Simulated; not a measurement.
# Sr2H2Sc2, a composed functional: a self-consistent calculation at fixed positions

Program: an electronic-structure code (development build), plane waves with its own PAW datasets. The cell is a known structure type with other elements put in, then strained and with its atoms displaced. It was generated, and needn't be a real material.

## Input

Lengths are in Å, energies in eV and positions fractional. Keys for the starting density, mixing and convergence are left out.

```yaml
crystal:
  lattice:
    - [3.835877, -0.024663, -0.054271]
    - [-0.024663, 3.905204, -0.099894]
    - [-0.104917, -0.193114, 7.404036]
  atoms:
    - { symbol: Sr, position: [0.952299, 0.428788, 0.152644] }
    - { symbol: Sr, position: [0.436898, 0.007261, 0.816789] }
    - { symbol: H, position: [0.006244, 0.992577, 0.022678] }
    - { symbol: H, position: [0.448265, 0.550028, 0.954744] }
    - { symbol: Sc, position: [0.969687, 0.46837, 0.693636] }
    - { symbol: Sc, position: [0.432179, 0.911882, 0.314263] }
kpoints:
  mp_grid: { grid: [5, 5, 3], shift: [0.0, 0.0, 0.0] }
magnetization:
  spin_polarized: false
scf:
  occupations: { method: fermi_dirac }
  lower_state_search: "off"
hamiltonian:
  pseudopotentials: { kind: paw }
  xc: { exchange: { pbe: 0.35, b88: 0.65 }, correlation: vwn5 }
basis:
  ecutwfc: 420
```

## Result

- Free energy: -11543.1217 eV per cell, -1923.8536 eV per atom (its zero depends on the PAW datasets)
- Energy extrapolated to zero smearing: -11542.9981 eV per cell
- Valence electrons: 44
- k-points at the start of the run: 38
- Spin: not polarised

Electrons near each atom are the smooth valence density's integral over a sphere (radii in Å: Sr 1.40, H 0.66, Sc 1.40). The spheres may overlap, only waves up to 11 Å⁻¹ are summed, and the values aren't ionic charges.

| Atom | Electrons |
|---|---|
| Sr 1 | 8.41 |
| Sr 2 | 8.42 |
| H 3 | 0.72 |
| H 4 | 0.70 |
| Sc 5 | 9.64 |
| Sc 6 | 9.56 |

Long-wave Fourier components of the smooth valence density, as its integral over the cell times exp(-iG·r), in electrons:

| h k l | d, Å | Re | Im |
|---|---|---|---|
| 0 0 1 | 7.394 | 2.98 | 1.13 |
| 0 1 0 | 3.901 | -0.36 | -0.14 |
| 1 0 0 | 3.834 | 0.81 | -2.58 |
| 0 0 2 | 3.697 | -14.9 | -0.39 |
| 0 1 -1 | 3.527 | -3.47 | 1.17 |
| 1 0 -1 | 3.445 | 1.78 | -2.86 |
| 0 1 1 | 3.379 | 2.47 | -5.53 |
| 1 0 1 | 3.365 | 0.43 | 3.74 |
| 0 1 -2 | 2.756 | 4.19 | -13.7 |
| 1 -1 0 | 2.754 | -18.1 | -0.02 |
| 1 1 0 | 2.716 | -13.8 | -11.1 |
| 1 0 -2 | 2.701 | -4.19 | 15.7 |
| 1 0 2 | 2.624 | 5.30 | -12.9 |
| 0 1 2 | 2.616 | -4.74 | 12.4 |

This state isn't known to be the ground state.
